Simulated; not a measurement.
# Au2Cl4, r2SCAN: a self-consistent calculation at fixed positions

Program: an electronic-structure code (development build), plane waves with its own PAW datasets. The cell is a known structure type with other elements put in, at an estimated volume. It was generated, and needn't be a real material.

## Input

Lengths are in Å, energies in eV and positions fractional. Keys for the starting density, mixing and convergence are left out.

```yaml
crystal:
  lattice:
    - [6.805968, 0.0, 0.0]
    - [0.0, 6.123418, 0.0]
    - [0.0, 0.0, 3.577219]
  atoms:
    - { symbol: Au, position: [0.0, 0.0, 0.0] }
    - { symbol: Au, position: [0.5, 0.5, 0.5] }
    - { symbol: Cl, position: [0.359, 0.27, 0.0] }
    - { symbol: Cl, position: [0.641, 0.73, 0.0] }
    - { symbol: Cl, position: [0.859, 0.23, 0.5] }
    - { symbol: Cl, position: [0.141, 0.77, 0.5] }
kpoints:
  mp_grid: { grid: [3, 3, 5], shift: [0.5, 0.5, 0.0] }
magnetization:
  spin_polarized: false
scf:
  occupations: { method: fermi_dirac }
  lower_state_search: "off"
hamiltonian:
  pseudopotentials: { kind: paw }
  xc: r2scan
basis:
  ecutwfc: 500
```

## Result

- Free energy: -30662.8372 eV per cell, -5110.4729 eV per atom (its zero depends on the PAW datasets)
- Energy extrapolated to zero smearing: -30662.7504 eV per cell
- Valence electrons: 66
- k-points at the start of the run: 12
- Spin: not polarised

Electrons near each atom are the smooth valence density's integral over a sphere (radii in Å: Au 1.40, Cl 1.28). The spheres may overlap, only waves up to 11 Å⁻¹ are summed, and the values aren't ionic charges.

| Atom | Electrons |
|---|---|
| Au 1 | 17.73 |
| Au 2 | 17.73 |
| Cl 3 | 6.20 |
| Cl 4 | 6.20 |
| Cl 5 | 6.20 |
| Cl 6 | 6.20 |

Long-wave Fourier components of the smooth valence density, as the integral over the cell of the density times exp(-iG·r), in electrons:

| h k l | d, Å | Re | Im |
|---|---|---|---|
| 1 1 0 | 4.552 | 31.7 | 0.00 |
| 1 -1 0 | 4.552 | 31.7 | 0.00 |
| 2 0 0 | 3.403 | 22.5 | 0.00 |
| 1 0 1 | 3.167 | 15.0 | 0.00 |
| 1 0 -1 | 3.167 | 15.0 | 0.00 |
| 0 1 1 | 3.089 | 22.1 | 0.00 |
| 0 1 -1 | 3.089 | 22.1 | 0.00 |
| 0 2 0 | 3.062 | 10.1 | 0.00 |
| 2 1 0 | 2.974 | 13.1 | 0.00 |
| 2 -1 0 | 2.974 | -13.1 | 0.00 |
| 1 1 1 | 2.813 | -9.72 | 0.00 |
| 1 1 -1 | 2.813 | -9.72 | 0.00 |
| 1 -1 1 | 2.813 | 9.72 | 0.00 |
| 1 -1 -1 | 2.813 | 9.72 | 0.00 |

This state isn't known to be the ground state.
